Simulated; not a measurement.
# Nb2Se2K2, a composed functional: a self-consistent calculation at fixed positions

Program: an electronic-structure code (development build), plane waves with its own PAW datasets. The cell is a known structure type with other elements put in, at an estimated volume. It was generated, and needn't be a real material.

## Input

Lengths are in Å, energies in eV and positions fractional. Keys for the starting density, mixing and convergence are left out.

```yaml
crystal:
  lattice:
    - [4.50886727, 0.0, 0.0]
    - [0.0, 4.50886727, 0.0]
    - [0.0, 0.0, 7.57130571]
  atoms:
    - { symbol: Nb, position: [0.0, 0.0, 0.0] }
    - { symbol: Nb, position: [0.5, 0.5, 0.0] }
    - { symbol: Se, position: [0.0, 0.5, 0.2158] }
    - { symbol: Se, position: [0.5, 0.0, 0.7842] }
    - { symbol: K, position: [0.0, 0.5, 0.6579] }
    - { symbol: K, position: [0.5, 0.0, 0.3421] }
kpoints:
  mp_grid: { grid: [4, 4, 3], shift: [0.0, 0.0, 0.5] }
magnetization:
  spin_polarized: false
scf:
  occupations: { method: fermi_dirac, width: 0.1079 }
  lower_state_search: "off"
hamiltonian:
  pseudopotentials: { kind: paw }
  xc: { exchange: { slater: 0.81, rpbe: 0.19 }, correlation: lyp }
basis:
  ecutwfc: 420
```

## Result

- Free energy: -22572.2735 eV per cell, -3762.0456 eV per atom (its zero depends on the PAW datasets)
- Energy extrapolated to zero smearing: -22572.2124 eV per cell
- Valence electrons: 76
- k-points at the start of the run: 12
- Spin: not polarised

Electrons near each atom are the smooth valence density's integral over a sphere (radii in Å: Nb 1.40, Se 1.40, K 1.40). The spheres may overlap, only waves up to 11 Å⁻¹ are summed, and the values aren't ionic charges.

| Atom | Electrons |
|---|---|
| Nb 1 | 11.21 |
| Nb 2 | 11.21 |
| Se 3 | 15.08 |
| Se 4 | 15.08 |
| K 5 | 7.89 |
| K 6 | 7.89 |

Long-wave Fourier components of the smooth valence density, as its integral over the cell times exp(-iG·r), in electrons:

| h k l | d, Å | Re | Im |
|---|---|---|---|
| 0 0 1 | 7.571 | 20.9 | 0.00 |
| 0 1 1 | 3.874 | 0.00 | 14.2 |
| 0 1 -1 | 3.874 | 0.00 | -14.2 |
| 1 0 1 | 3.874 | 0.00 | -14.2 |
| 1 0 -1 | 3.874 | 0.00 | 14.2 |
| 0 0 2 | 3.786 | -10.6 | 0.00 |
| 1 1 0 | 3.188 | -18.9 | 0.00 |
| 1 -1 0 | 3.188 | -18.9 | 0.00 |
| 1 1 1 | 2.938 | 14.1 | 0.00 |
| 1 1 -1 | 2.938 | 14.1 | 0.00 |
| 1 -1 1 | 2.938 | 14.1 | 0.00 |
| 1 -1 -1 | 2.938 | 14.1 | 0.00 |
| 0 1 2 | 2.899 | 0.00 | 17.6 |
| 0 1 -2 | 2.899 | 0.00 | -17.6 |

This state isn't known to be the ground state.
